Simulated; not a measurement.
# O3LaV, B3LYP5: a self-consistent calculation at fixed positions

Program: an electronic-structure code (development build), plane waves with its own PAW datasets. The cell is a known structure type with other elements put in, at an estimated volume. It was generated, and needn't be a real material.

## Input

Lengths are in Å, energies in eV and positions fractional. Keys for the starting density, mixing and convergence are left out.

```yaml
crystal:
  lattice:
    - [3.912175, 0.0, 0.0]
    - [0.0, 3.912175, 0.0]
    - [0.0, 0.0, 3.912175]
  atoms:
    - { symbol: O, position: [0.5, 0.5, 0.0] }
    - { symbol: O, position: [0.0, 0.5, 0.5] }
    - { symbol: O, position: [0.5, 0.0, 0.5] }
    - { symbol: La, position: [0.0, 0.0, 0.0] }
    - { symbol: V, position: [0.5, 0.5, 0.5], spin: 2.0 }
kpoints:
  mp_grid: { grid: [5, 5, 5], shift: [0, 0, 0] }
magnetization:
  spin_polarized: true
scf:
  occupations: { method: fermi_dirac }
hamiltonian:
  pseudopotentials: { kind: paw }
  xc: b3lyp5
basis:
  ecutwfc: 420
```

## Result

- Free energy: -10888.1100 eV per cell, -2177.6220 eV per atom (its zero depends on the PAW datasets)
- Energy extrapolated to zero smearing: -10888.1098 eV per cell
- Valence electrons: 42
- k-points at the start of the run: 10
- Spin: collinear
- Total spin moment of the cell: about 2.0 μB

Electrons near each atom are the smooth valence density's integral over a sphere (radii in Å: O 0.95, La 1.40, V 1.40). The spheres may overlap, only waves up to 11 Å⁻¹ are summed, and the values aren't ionic charges. The spin moments are the program's own, from other spheres that don't overlap.

| Atom | Electrons | Spin moment, μB |
|---|---|---|
| O 1 | 5.80 | 0.03 |
| O 2 | 5.80 | 0.03 |
| O 3 | 5.80 | 0.03 |
| La 4 | 8.03 | 0.02 |
| V 5 | 13.29 | 1.47 |

Long-wave Fourier components of the smooth valence density, as the integral over the cell of the density times exp(-iG·r), in electrons:

| h k l | d, Å | Re | Im |
|---|---|---|---|
| 0 0 1 | 3.912 | -9.15 | 0.00 |
| 0 1 0 | 3.912 | -9.15 | 0.00 |
| 1 0 0 | 3.912 | -9.15 | 0.00 |
| 0 1 1 | 2.766 | 6.97 | 0.00 |
| 0 1 -1 | 2.766 | 6.86 | 0.00 |
| 1 0 1 | 2.766 | 6.86 | 0.00 |
| 1 0 -1 | 2.766 | 6.97 | 0.00 |
| 1 1 0 | 2.766 | 6.86 | 0.00 |
| 1 -1 0 | 2.766 | 6.97 | 0.00 |
| 1 1 1 | 2.259 | 6.39 | 0.00 |
| 1 1 -1 | 2.259 | 6.39 | 0.00 |
| 1 -1 1 | 2.259 | 6.39 | 0.00 |
| 1 -1 -1 | 2.259 | 6.30 | 0.00 |
| 0 0 2 | 1.956 | 15.8 | 0.00 |

This state isn't known to be the ground state. A hybrid can settle in a wrong state on a partly filled d or f shell, so these values are doubtful.
